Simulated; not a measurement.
# Y2Li2F8, PBE: a self-consistent calculation at fixed positions

Program: an electronic-structure code (development build), plane waves with its own PAW datasets. The cell is a slab in vacuum. It was generated, and needn't be a real material.

## Input

Lengths are in Å, energies in eV and positions fractional. Keys for the starting density, mixing and convergence are left out.

```yaml
crystal:
  lattice:
    - [5.174019, 0.0, 0.0]
    - [2.688254, 5.934655, 0.0]
    - [0.0, 0.0, 19.88277793]
  atoms:
    - { symbol: "Y", position: [0.587197, 0.819785, 0.42825227] }
    - { symbol: "Y", position: [0.290286, 0.413216, 0.48798937] }
    - { symbol: Li, position: [0.989434, 0.004397, 0.54547939] }
    - { symbol: Li, position: [0.696742, 0.585729, 0.60401849] }
    - { symbol: F, position: [0.683645, 0.061249, 0.48730598] }
    - { symbol: F, position: [0.843788, 0.626947, 0.52022373] }
    - { symbol: F, position: [0.161764, 0.207559, 0.56523732] }
    - { symbol: F, position: [0.599679, 0.4667, 0.41521573] }
    - { symbol: F, position: [0.202961, 0.151165, 0.42623768] }
    - { symbol: F, position: [0.027729, 0.609606, 0.39598151] }
    - { symbol: F, position: [0.504937, 0.399189, 0.58236014] }
    - { symbol: F, position: [0.277359, 0.763178, 0.497604] }
kpoints:
  mp_grid: { grid: [4, 3, 1], shift: [0.0, 0.0, 0.0] }
magnetization:
  spin_polarized: false
scf:
  occupations: { method: fermi_dirac }
hamiltonian:
  pseudopotentials: { kind: paw }
  xc: pbe
basis:
  ecutwfc: 420
efield:
  axis: 3
  dipole_correction: true
```

## Result

- Free energy: -14592.9841 eV per cell, -1216.0820 eV per atom (its zero depends on the PAW datasets)
- Energy extrapolated to zero smearing: -14592.9841 eV per cell
- Valence electrons: 84
- k-points at the start of the run: 7
- Spin: not polarised

Electrons near each atom are the smooth valence density's integral over a sphere (radii in Å: Y 1.40, Li 1.40, F 0.96). The spheres may overlap, only waves up to 11 Å⁻¹ are summed, and the values aren't ionic charges.

| Atom | Electrons |
|---|---|
| Y 1 | 8.86 |
| Y 2 | 8.92 |
| Li 3 | 3.36 |
| Li 4 | 2.93 |
| F 5 | 6.75 |
| F 6 | 6.75 |
| F 7 | 6.70 |
| F 8 | 6.71 |
| F 9 | 6.71 |
| F 10 | 6.71 |
| F 11 | 6.72 |
| F 12 | 6.75 |

Long-wave Fourier components of the smooth valence density, as the integral over the cell of the density times exp(-iG·r), in electrons:

| h k l | d, Å | Re | Im |
|---|---|---|---|
| 0 0 1 | 19.883 | -76.6 | -7.39 |
| 0 0 2 | 9.941 | 57.2 | 12.0 |
| 0 0 3 | 6.628 | -32.0 | -12.3 |
| 0 1 0 | 5.935 | -12.9 | -0.15 |
| 0 1 1 | 5.687 | 16.2 | 0.38 |
| 0 1 -1 | 5.687 | 5.00 | -0.16 |
| 0 1 2 | 5.096 | -13.9 | 0.29 |
| 0 1 -2 | 5.096 | 4.51 | 0.17 |
| 0 0 4 | 4.971 | 8.61 | 8.65 |
| 1 1 0 | 4.772 | -8.21 | 0.77 |
| 1 0 0 | 4.713 | -6.88 | -5.32 |
| 1 1 1 | 4.641 | 7.41 | 3.17 |
| 1 1 -1 | 4.641 | 7.24 | -5.79 |
| 1 0 1 | 4.586 | 6.57 | 4.92 |

This state isn't known to be the ground state.
